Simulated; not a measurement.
# FeO3Ba, r2SCAN +U: a self-consistent calculation at fixed positions

Program: an electronic-structure code (development build), plane waves with its own PAW datasets. The cell is strained, with displaced atoms. It was generated, and needn't be a real material.

## Input

Lengths are in Å, energies in eV and positions fractional. Keys for the starting density, mixing and convergence are left out.

```yaml
crystal:
  lattice:
    - [3.983336, 0.003428, 0.036636]
    - [0.003428, 3.905963, 0.043681]
    - [0.036636, 0.043681, 4.006989]
  atoms:
    - { symbol: Fe, position: [0.476826, 0.511804, 0.516847] }
    - { symbol: O, position: [0.500782, 0.494324, 0.993166] }
    - { symbol: O, position: [0.000762, 0.494458, 0.4998] }
    - { symbol: O, position: [0.508948, 0.993862, 0.506717] }
    - { symbol: Ba, position: [0.005774, 0.00331, 0.026343] }
kpoints:
  mp_grid: { grid: [5, 5, 5], shift: [0.0, 0.0, 0.5] }
magnetization:
  spin_polarized: true
scf:
  occupations: { method: fermi_dirac }
hamiltonian:
  pseudopotentials: { kind: paw }
  xc: r2scan
  hubbard:
    projectors: all-electron-ortho-atomic
    sites: [{ species: Fe, l: d, u_eff: 5.15 }]
basis:
  ecutwfc: 500
```

## Result

- Free energy: -12156.5669 eV per cell, -2431.3134 eV per atom (its zero depends on the PAW datasets)
- Energy extrapolated to zero smearing: -12156.5423 eV per cell
- Valence electrons: 44
- k-points at the start of the run: 63
- Spin: collinear
- Total spin moment of the cell: about 4.1 μB

Electrons near each atom are the smooth valence density's integral over a sphere (radii in Å: Fe 1.40, O 0.95, Ba 1.40). The spheres may overlap, only waves up to 11 Å⁻¹ are summed, and the values aren't ionic charges. The spin moments are the program's own, from other spheres that don't overlap.

| Atom | Electrons | Spin moment, μB |
|---|---|---|
| Fe 1 | 16.03 | 3.75 |
| O 2 | 5.69 | -0.04 |
| O 3 | 5.70 | -0.02 |
| O 4 | 5.71 | -0.01 |
| Ba 5 | 7.45 | 0.00 |

Eigenvalues of the Hubbard occupation matrices (spin up; spin down):

- Fe 1 3d: 0.93 0.94 0.99 1.00 1.00; 0.12 0.12 0.13 0.24 0.25

Long-wave Fourier components of the smooth valence density, as its integral over the cell times exp(-iG·r), in electrons:

| h k l | d, Å | Re | Im |
|---|---|---|---|
| 0 0 1 | 4.006 | -12.5 | 0.91 |
| 1 0 0 | 3.983 | -12.4 | -1.74 |
| 0 1 0 | 3.905 | -12.5 | 0.67 |
| 1 0 1 | 2.851 | 9.36 | -0.77 |
| 0 1 1 | 2.828 | 9.17 | -2.68 |
| 1 0 -1 | 2.799 | 8.93 | 3.23 |
| 1 1 0 | 2.791 | 9.21 | 0.67 |
| 1 -1 0 | 2.787 | 9.00 | 2.70 |
| 0 1 -1 | 2.766 | 9.15 | 0.58 |
| 1 1 1 | 2.321 | 3.30 | 0.10 |
| 1 -1 -1 | 2.291 | 3.66 | -3.40 |
| 1 -1 1 | 2.284 | 3.18 | -2.00 |
| 1 1 -1 | 2.260 | 3.20 | -1.32 |
| 0 0 2 | 2.003 | 18.1 | -2.02 |

This state isn't known to be the ground state.
